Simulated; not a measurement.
# Zr4Pb2Zn10, PBE: a self-consistent calculation at fixed positions

Program: an electronic-structure code (development build), plane waves with its own PAW datasets. The cell is a known structure type with other elements put in, at an estimated volume. It was generated, and needn't be a real material.

## Input

Lengths are in Å, energies in eV and positions fractional. Keys for the starting density, mixing and convergence are left out.

```yaml
crystal:
  lattice:
    - [4.277536, 0.0, 0.0]
    - [2.138768, -7.97206, 0.0]
    - [0.0, 0.0, -8.74682]
  atoms:
    - { symbol: Zr, position: [0.79623, 0.40754, 0.75] }
    - { symbol: Zr, position: [0.20377, 0.59246, 0.25] }
    - { symbol: Zr, position: [0.0, 0.0, 0.0] }
    - { symbol: Zr, position: [0.0, 0.0, 0.5] }
    - { symbol: Pb, position: [0.44645, 0.1071, 0.75] }
    - { symbol: Pb, position: [0.55355, 0.8929, 0.25] }
    - { symbol: Zn, position: [0.18524, 0.62952, 0.89111] }
    - { symbol: Zn, position: [0.81476, 0.37048, 0.39111] }
    - { symbol: Zn, position: [0.81476, 0.37048, 0.10889] }
    - { symbol: Zn, position: [0.18524, 0.62952, 0.60889] }
    - { symbol: Zn, position: [0.34238, 0.31524, 0.98427] }
    - { symbol: Zn, position: [0.65762, 0.68476, 0.48427] }
    - { symbol: Zn, position: [0.65762, 0.68476, 0.01573] }
    - { symbol: Zn, position: [0.34238, 0.31524, 0.51573] }
    - { symbol: Zn, position: [0.60771, 0.78458, 0.75] }
    - { symbol: Zn, position: [0.39229, 0.21542, 0.25] }
kpoints:
  mp_grid: { grid: [4, 3, 2], shift: [0.5, 0.0, 0.5] }
magnetization:
  spin_polarized: false
scf:
  occupations: { method: fermi_dirac, width: 0.0483 }
  lower_state_search: "off"
hamiltonian:
  pseudopotentials: { kind: paw }
  xc: pbe
basis:
  ecutwfc: 420
```

## Result

- Free energy: -73740.3444 eV per cell, -4608.7715 eV per atom (its zero depends on the PAW datasets)
- Energy extrapolated to zero smearing: -73740.3088 eV per cell
- Valence electrons: 196
- k-points at the start of the run: 6
- Spin: not polarised

Electrons near each atom are the smooth valence density's integral over a sphere (radii in Å: Zr 1.40, Pb 1.40, Zn 1.40). The spheres may overlap, only waves up to 11 Å⁻¹ are summed, and the values aren't ionic charges.

| Atom | Electrons |
|---|---|
| Zr 1 | 9.88 |
| Zr 2 | 9.88 |
| Zr 3 | 9.79 |
| Zr 4 | 9.79 |
| Pb 5 | 12.31 |
| Pb 6 | 12.31 |
| Zn 7 | 11.48 |
| Zn 8 | 11.48 |
| Zn 9 | 11.48 |
| Zn 10 | 11.48 |
| Zn 11 | 11.54 |
| Zn 12 | 11.54 |
| Zn 13 | 11.54 |
| Zn 14 | 11.54 |
| Zn 15 | 11.42 |
| Zn 16 | 11.42 |

Long-wave Fourier components of the smooth valence density, as its integral over the cell times exp(-iG·r), in electrons:

| h k l | d, Å | Re | Im |
|---|---|---|---|
| 0 1 0 | 7.972 | -21.0 | 0.00 |
| 0 1 1 | 5.892 | -11.8 | 0.00 |
| 0 1 -1 | 5.892 | 11.8 | 0.00 |
| 0 0 2 | 4.373 | 6.87 | 0.00 |
| 1 0 0 | 4.131 | -19.3 | 0.00 |
| 1 1 0 | 4.131 | -19.3 | 0.00 |
| 0 2 0 | 3.986 | -20.2 | 0.00 |
| 0 1 2 | 3.834 | -11.3 | 0.00 |
| 0 1 -2 | 3.834 | -11.3 | 0.00 |
| 1 0 1 | 3.736 | 5.19 | 0.00 |
| 1 0 -1 | 3.736 | -5.19 | 0.00 |
| 1 1 1 | 3.736 | -5.18 | 0.00 |
| 1 1 -1 | 3.736 | 5.18 | 0.00 |
| 0 2 1 | 3.627 | 17.3 | 0.00 |

This state isn't known to be the ground state.
